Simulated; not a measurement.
# BaGeP2O8, r2SCAN: a self-consistent calculation at fixed positions

Program: an electronic-structure code (development build), plane waves with its own PAW datasets. The cell is a known structure type with other elements put in, then strained and with its atoms displaced. It was generated, and needn't be a real material.

## Input

Lengths are in Å, energies in eV and positions fractional. Keys for the starting density, mixing and convergence are left out.

```yaml
crystal:
  lattice:
    - [3.978945, 2.567522, 0.02259]
    - [3.981209, -2.571068, -0.000793]
    - [0.58744, -0.035347, -7.655816]
  atoms:
    - { symbol: Ba, position: [0.012031, 0.963124, 0.988898] }
    - { symbol: Ge, position: [0.002074, 0.002374, 0.482268] }
    - { symbol: P, position: [0.611596, 0.631472, 0.695583] }
    - { symbol: P, position: [0.320749, 0.379507, 0.309033] }
    - { symbol: O, position: [0.737542, 0.272076, 0.678685] }
    - { symbol: O, position: [0.705172, 0.250092, 0.309038] }
    - { symbol: O, position: [0.252838, 0.715816, 0.316735] }
    - { symbol: O, position: [0.271822, 0.78182, 0.687867] }
    - { symbol: O, position: [0.74926, 0.756052, 0.567659] }
    - { symbol: O, position: [0.27168, 0.203838, 0.439593] }
    - { symbol: O, position: [0.719615, 0.689528, 0.896058] }
    - { symbol: O, position: [0.310257, 0.294936, 0.123054] }
kpoints:
  mp_grid: { grid: [4, 4, 3], shift: [0.0, 0.5, 0.0] }
magnetization:
  spin_polarized: false
scf:
  occupations: { method: fermi_dirac }
  lower_state_search: "off"
hamiltonian:
  pseudopotentials: { kind: paw }
  xc: r2scan
basis:
  ecutwfc: 500
```

## Result

- Free energy: -16339.5538 eV per cell, -1361.6295 eV per atom (its zero depends on the PAW datasets)
- Energy extrapolated to zero smearing: -16339.5538 eV per cell
- Valence electrons: 82
- k-points at the start of the run: 24
- Spin: not polarised

Electrons near each atom are the smooth valence density's integral over a sphere (radii in Å: Ba 1.40, Ge 1.40, P 1.39, O 0.95). The spheres may overlap, only waves up to 11 Å⁻¹ are summed, and the values aren't ionic charges.

| Atom | Electrons |
|---|---|
| Ba 1 | 7.38 |
| Ge 2 | 13.60 |
| P 3 | 10.17 |
| P 4 | 10.81 |
| O 5 | 5.91 |
| O 6 | 5.85 |
| O 7 | 6.01 |
| O 8 | 6.04 |
| O 9 | 6.14 |
| O 10 | 6.21 |
| O 11 | 5.74 |
| O 12 | 5.91 |

Long-wave Fourier components of the smooth valence density, as the integral over the cell of the density times exp(-iG·r), in electrons:

| h k l | d, Å | Re | Im |
|---|---|---|---|
| 0 0 1 | 7.657 | -18.3 | -1.17 |
| 0 1 0 | 4.314 | 10.2 | 1.07 |
| 1 0 0 | 4.313 | 6.99 | -0.90 |
| 1 1 0 | 3.969 | 16.3 | 0.53 |
| 0 1 1 | 3.838 | -22.0 | 1.49 |
| 0 0 2 | 3.829 | 6.28 | 2.20 |
| 1 0 1 | 3.811 | -18.7 | 0.44 |
| 1 0 -1 | 3.707 | 8.30 | 0.70 |
| 0 1 -1 | 3.684 | 5.17 | 1.62 |
| 1 1 1 | 3.635 | 1.00 | 1.13 |
| 1 1 -1 | 3.422 | -20.8 | 1.71 |
| 0 1 2 | 2.934 | 13.2 | 3.43 |
| 1 0 2 | 2.910 | 14.6 | 3.87 |
| 1 1 2 | 2.863 | -5.32 | 1.13 |

This state isn't known to be the ground state.
